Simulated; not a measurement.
# Te2TmSn, r2SCAN: a self-consistent calculation at fixed positions

Program: an electronic-structure code (development build), plane waves with its own PAW datasets. The cell is a known structure type with other elements put in, then strained and with its atoms displaced. It was generated, and needn't be a real material.

## Input

Lengths are in Å, energies in eV and positions fractional. Keys for the starting density, mixing and convergence are left out.

```yaml
crystal:
  lattice:
    - [-0.036773, 3.813251, 3.856964]
    - [3.725352, -0.038175, 3.858366]
    - [3.721993, 3.811294, -0.034816]
  atoms:
    - { symbol: Te, position: [0.27694, 0.229405, 0.185209] }
    - { symbol: Te, position: [0.712071, 0.772228, 0.733325] }
    - { symbol: Tm, position: [0.514959, 0.504616, 0.481013] }
    - { symbol: Sn, position: [0.933588, 0.98629, 0.034161] }
kpoints:
  mp_grid: { grid: [4, 4, 4], shift: [0.0, 0.5, 0.5] }
magnetization:
  spin_polarized: false
scf:
  occupations: { method: fermi_dirac }
  lower_state_search: standard
hamiltonian:
  pseudopotentials: { kind: paw }
  xc: r2scan
basis:
  ecutwfc: 500
```

## Result

- Free energy: -32952.9284 eV per cell, -8238.2321 eV per atom (its zero depends on the PAW datasets)
- Energy extrapolated to zero smearing: -32952.7720 eV per cell
- Valence electrons: 69
- k-points at the start of the run: 32
- Spin: not polarised

Electrons near each atom are the smooth valence density's integral over a sphere (radii in Å: Te 1.40, Tm 1.40, Sn 1.40). The spheres may overlap, only waves up to 11 Å⁻¹ are summed, and the values aren't ionic charges.

| Atom | Electrons |
|---|---|
| Te 1 | 14.22 |
| Te 2 | 14.21 |
| Tm 3 | 20.84 |
| Sn 4 | 12.10 |

Long-wave Fourier components of the smooth valence density, as its integral over the cell times exp(-iG·r), in electrons:

| h k l | d, Å | Re | Im |
|---|---|---|---|
| 0 1 0 | 4.421 | -4.97 | 1.42 |
| 1 0 0 | 4.420 | -14.0 | 5.83 |
| 0 0 1 | 4.416 | -4.78 | -3.48 |
| 1 1 1 | 4.363 | -10.6 | 2.51 |
| 1 1 0 | 3.875 | 3.46 | 1.83 |
| 1 0 1 | 3.831 | 5.57 | -4.12 |
| 0 1 1 | 3.742 | 6.24 | -4.97 |
| 0 1 -1 | 2.737 | 38.5 | -4.47 |
| 2 1 1 | 2.712 | 36.6 | 8.66 |
| 1 0 -1 | 2.704 | 36.1 | -2.35 |
| 1 -1 0 | 2.691 | 37.8 | 2.03 |
| 1 2 1 | 2.680 | 37.4 | 6.74 |
| 1 1 2 | 2.663 | 35.9 | 10.7 |
| 1 1 -1 | 2.336 | -11.3 | 8.11 |

This state isn't known to be the ground state.
